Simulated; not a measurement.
# In2Li2O4, PBE: a self-consistent calculation at fixed positions

Program: an electronic-structure code (development build), plane waves with its own PAW datasets. The cell is strained, with displaced atoms. It was generated, and needn't be a real material.

## Input

Lengths are in Å, energies in eV and positions fractional. Keys for the starting density, mixing and convergence are left out.

```yaml
crystal:
  lattice:
    - [0.050024, 4.452382, 0.064293]
    - [4.34833, 0.050024, 0.070883]
    - [2.123502, 2.182564, -4.589726]
  atoms:
    - { symbol: In, position: [0.985351, 0.989481, 0.00369] }
    - { symbol: In, position: [0.749213, 0.248549, 0.511731] }
    - { symbol: Li, position: [0.498638, 0.499938, 0.997959] }
    - { symbol: Li, position: [0.265439, 0.741566, 0.490322] }
    - { symbol: O, position: [0.252632, 0.260879, 0.498812] }
    - { symbol: O, position: [0.00866, 0.499512, 0.982448] }
    - { symbol: O, position: [0.52175, 0.98808, 0.994857] }
    - { symbol: O, position: [0.741988, 0.737087, 0.510345] }
kpoints:
  mp_grid: { grid: [5, 5, 4], shift: [0.0, 0.5, 0.0] }
magnetization:
  spin_polarized: false
scf:
  occupations: { method: fermi_dirac }
  lower_state_search: "off"
hamiltonian:
  pseudopotentials: { kind: paw }
  xc: pbe
basis:
  ecutwfc: 420
```

## Result

- Free energy: -13877.9490 eV per cell, -1734.7436 eV per atom (its zero depends on the PAW datasets)
- Energy extrapolated to zero smearing: -13877.9490 eV per cell
- Valence electrons: 56
- k-points at the start of the run: 51
- Spin: not polarised

Electrons near each atom are the smooth valence density's integral over a sphere (radii in Å: In 1.40, Li 1.40, O 0.95). The spheres may overlap, only waves up to 11 Å⁻¹ are summed, and the values aren't ionic charges.

| Atom | Electrons |
|---|---|
| In 1 | 11.55 |
| In 2 | 11.53 |
| Li 3 | 3.01 |
| Li 4 | 3.04 |
| O 5 | 5.63 |
| O 6 | 5.63 |
| O 7 | 5.66 |
| O 8 | 5.64 |

Long-wave Fourier components of the smooth valence density, as the integral over the cell of the density times exp(-iG·r), in electrons:

| h k l | d, Å | Re | Im |
|---|---|---|---|
| 0 0 1 | 4.654 | 0.00 | 1.48 |
| 1 0 0 | 4.060 | 6.44 | 8.29 |
| 0 1 0 | 3.987 | 6.10 | -6.00 |
| 1 0 1 | 3.971 | 6.37 | -5.49 |
| 0 1 1 | 3.890 | 8.07 | 7.17 |
| 1 1 1 | 3.144 | -0.07 | 1.33 |
| 1 -1 0 | 3.075 | 0.12 | 1.88 |
| 1 1 0 | 2.659 | 0.37 | 1.38 |
| 1 0 -1 | 2.580 | 6.09 | -3.97 |
| 1 -1 1 | 2.569 | 0.49 | 0.04 |
| 0 1 -1 | 2.564 | 5.10 | 5.97 |
| 1 -1 -1 | 2.562 | 0.57 | 1.72 |
| 1 1 2 | 2.554 | 0.41 | -0.36 |
| 1 0 2 | 2.512 | 5.82 | 5.72 |

This state isn't known to be the ground state.
